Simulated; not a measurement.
# Sc2In2Ag4Gd2Tl6, RPBE +U: a self-consistent calculation at fixed positions

Program: an electronic-structure code (development build), plane waves with its own PAW datasets. The cell is a stack of two films. It was generated, and needn't be a real material.

## Input

Lengths are in Å, energies in eV and positions fractional. Keys for the starting density, mixing and convergence are left out.

```yaml
crystal:
  lattice:
    - [4.677649, -0.032423, -0.055078]
    - [-0.032423, 4.670769, 0.034348]
    - [-0.192808, 0.120237, 16.399512]
  atoms:
    - { symbol: Sc, position: [0.762615, 0.275845, 0.044445] }
    - { symbol: Sc, position: [0.285564, 0.756558, 0.264203] }
    - { symbol: In, position: [0.284698, 0.771239, 0.043903] }
    - { symbol: In, position: [0.799875, 0.279505, 0.25873] }
    - { symbol: Ag, position: [0.248204, 0.220827, 0.148254] }
    - { symbol: Ag, position: [0.768745, 0.863719, 0.355989] }
    - { symbol: Ag, position: [0.808592, 0.827233, 0.145863] }
    - { symbol: Ag, position: [0.376131, 0.263312, 0.363317] }
    - { symbol: Gd, position: [0.233964, 0.765479, 0.492587] }
    - { symbol: Gd, position: [0.339654, 0.741614, 0.765342] }
    - { symbol: Tl, position: [0.322163, 0.132207, 0.635022] }
    - { symbol: Tl, position: [0.314361, 0.242304, 0.912979] }
    - { symbol: Tl, position: [0.845698, 0.778111, 0.618375] }
    - { symbol: Tl, position: [0.839705, 0.741391, 0.912275] }
    - { symbol: Tl, position: [0.785753, 0.220813, 0.480329] }
    - { symbol: Tl, position: [0.783668, 0.258765, 0.77211] }
kpoints:
  mp_grid: { grid: [4, 4, 2], shift: [0.5, 0.0, 0.0] }
magnetization:
  spin_polarized: false
scf:
  occupations: { method: fermi_dirac }
hamiltonian:
  pseudopotentials: { kind: paw }
  xc: rpbe
  hubbard:
    projectors: all-electron-ortho-atomic
    sites: [{ species: Gd, l: f, u_eff: 5.26 }]
basis:
  ecutwfc: 420
```

## Result

- Free energy: -133310.5215 eV per cell, -8331.9076 eV per atom (its zero depends on the PAW datasets)
- Energy extrapolated to zero smearing: -133310.3626 eV per cell
- Valence electrons: 238
- k-points at the start of the run: 16
- Spin: not polarised

Electrons near each atom are the smooth valence density's integral over a sphere (radii in Å: Sc 1.40, In 1.40, Ag 1.40, Gd 1.40, Tl 1.40). The spheres may overlap, only waves up to 11 Å⁻¹ are summed, and the values aren't ionic charges.

| Atom | Electrons |
|---|---|
| Sc 1 | 9.51 |
| Sc 2 | 9.50 |
| In 3 | 11.53 |
| In 4 | 11.63 |
| Ag 5 | 18.21 |
| Ag 6 | 18.32 |
| Ag 7 | 18.21 |
| Ag 8 | 18.25 |
| Gd 9 | 16.04 |
| Gd 10 | 16.02 |
| Tl 11 | 11.50 |
| Tl 12 | 11.39 |
| Tl 13 | 11.49 |
| Tl 14 | 11.38 |
| Tl 15 | 11.46 |
| Tl 16 | 11.37 |

Eigenvalues of the Hubbard occupation matrices (for one spin):

- Gd 9 4f: 0.00 0.00 0.00 0.97 0.98 0.98 0.98
- Gd 10 4f: 0.00 0.00 0.00 0.97 0.98 0.98 0.99

Long-wave Fourier components of the smooth valence density, as its integral over the cell times exp(-iG·r), in electrons:

| h k l | d, Å | Re | Im |
|---|---|---|---|
| 0 0 1 | 16.395 | -3.14 | -29.5 |
| 0 0 2 | 8.197 | -9.12 | 0.54 |
| 0 0 3 | 5.465 | -3.91 | -17.7 |
| 1 0 0 | 4.676 | -3.00 | -4.64 |
| 0 1 0 | 4.670 | 27.9 | 5.73 |
| 1 0 -1 | 4.525 | -4.08 | 2.65 |
| 0 1 1 | 4.509 | -18.9 | -12.3 |
| 0 1 -1 | 4.474 | 2.80 | 6.16 |
| 1 0 1 | 4.470 | 12.4 | -3.09 |
| 1 0 -2 | 4.103 | 13.7 | 9.03 |
| 0 0 4 | 4.099 | -16.7 | -3.37 |
| 0 1 2 | 4.083 | 6.10 | -3.60 |
| 0 1 -2 | 4.033 | -6.05 | 13.5 |
| 1 0 2 | 4.022 | 0.48 | -18.4 |

This state isn't known to be the ground state.
